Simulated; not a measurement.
# Nb2Ga4, a composed functional: a self-consistent calculation at fixed positions

Program: an electronic-structure code (development build), plane waves with its own PAW datasets. The cell is a known structure type with other elements put in, at an estimated volume. It was generated, and needn't be a real material.

## Input

Lengths are in Å, energies in eV and positions fractional. Keys for the starting density, mixing and convergence are left out.

```yaml
crystal:
  lattice:
    - [0.0, 3.760374, 3.760374]
    - [3.760374, 0.0, 3.760374]
    - [3.760374, 3.760374, 0.0]
  atoms:
    - { symbol: Nb, position: [0.0, 0.0, 0.0] }
    - { symbol: Nb, position: [0.25, 0.25, 0.25] }
    - { symbol: Ga, position: [0.625, 0.625, 0.625] }
    - { symbol: Ga, position: [0.125, 0.625, 0.625] }
    - { symbol: Ga, position: [0.625, 0.625, 0.125] }
    - { symbol: Ga, position: [0.625, 0.125, 0.625] }
kpoints:
  mp_grid: { grid: [4, 4, 4], shift: [0.0, 0.0, 0.0] }
magnetization:
  spin_polarized: false
scf:
  occupations: { method: methfessel_paxton, width: 0.1602 }
  lower_state_search: "off"
hamiltonian:
  pseudopotentials: { kind: paw }
  xc: { exchange: r2scan, correlation: pbe }
basis:
  ecutwfc: 500
```

## Result

- Free energy: -24284.8541 eV per cell, -4047.4757 eV per atom (its zero depends on the PAW datasets)
- Energy extrapolated to zero smearing: -24284.8519 eV per cell
- Valence electrons: 78
- k-points at the start of the run: 8
- Spin: not polarised

Electrons near each atom are the smooth valence density's integral over a sphere (radii in Å: Nb 1.40, Ga 1.40). The spheres may overlap, only waves up to 11 Å⁻¹ are summed, and the values aren't ionic charges.

| Atom | Electrons |
|---|---|
| Nb 1 | 11.20 |
| Nb 2 | 11.20 |
| Ga 3 | 12.19 |
| Ga 4 | 12.19 |
| Ga 5 | 12.19 |
| Ga 6 | 12.19 |

Long-wave Fourier components of the smooth valence density, as its integral over the cell times exp(-iG·r), in electrons:

| h k l | d, Å | Re | Im |
|---|---|---|---|
| 0 0 1 | 4.342 | -5.84 | 5.84 |
| 0 1 0 | 4.342 | -5.84 | 5.84 |
| 1 0 0 | 4.342 | -5.84 | 5.84 |
| 1 1 1 | 4.342 | -5.84 | -5.84 |
| 0 1 -1 | 2.659 | 11.5 | 0.00 |
| 1 0 -1 | 2.659 | 11.5 | 0.00 |
| 1 1 2 | 2.659 | 11.5 | 0.00 |
| 1 2 1 | 2.659 | 11.5 | 0.00 |
| 1 -1 0 | 2.659 | 11.5 | 0.00 |
| 2 1 1 | 2.659 | 11.5 | 0.00 |
| 0 1 2 | 2.268 | 15.3 | 15.3 |
| 0 2 1 | 2.268 | 15.3 | 15.3 |
| 1 0 2 | 2.268 | 15.3 | 15.3 |
| 1 1 -1 | 2.268 | 15.3 | -15.3 |

This state isn't known to be the ground state.
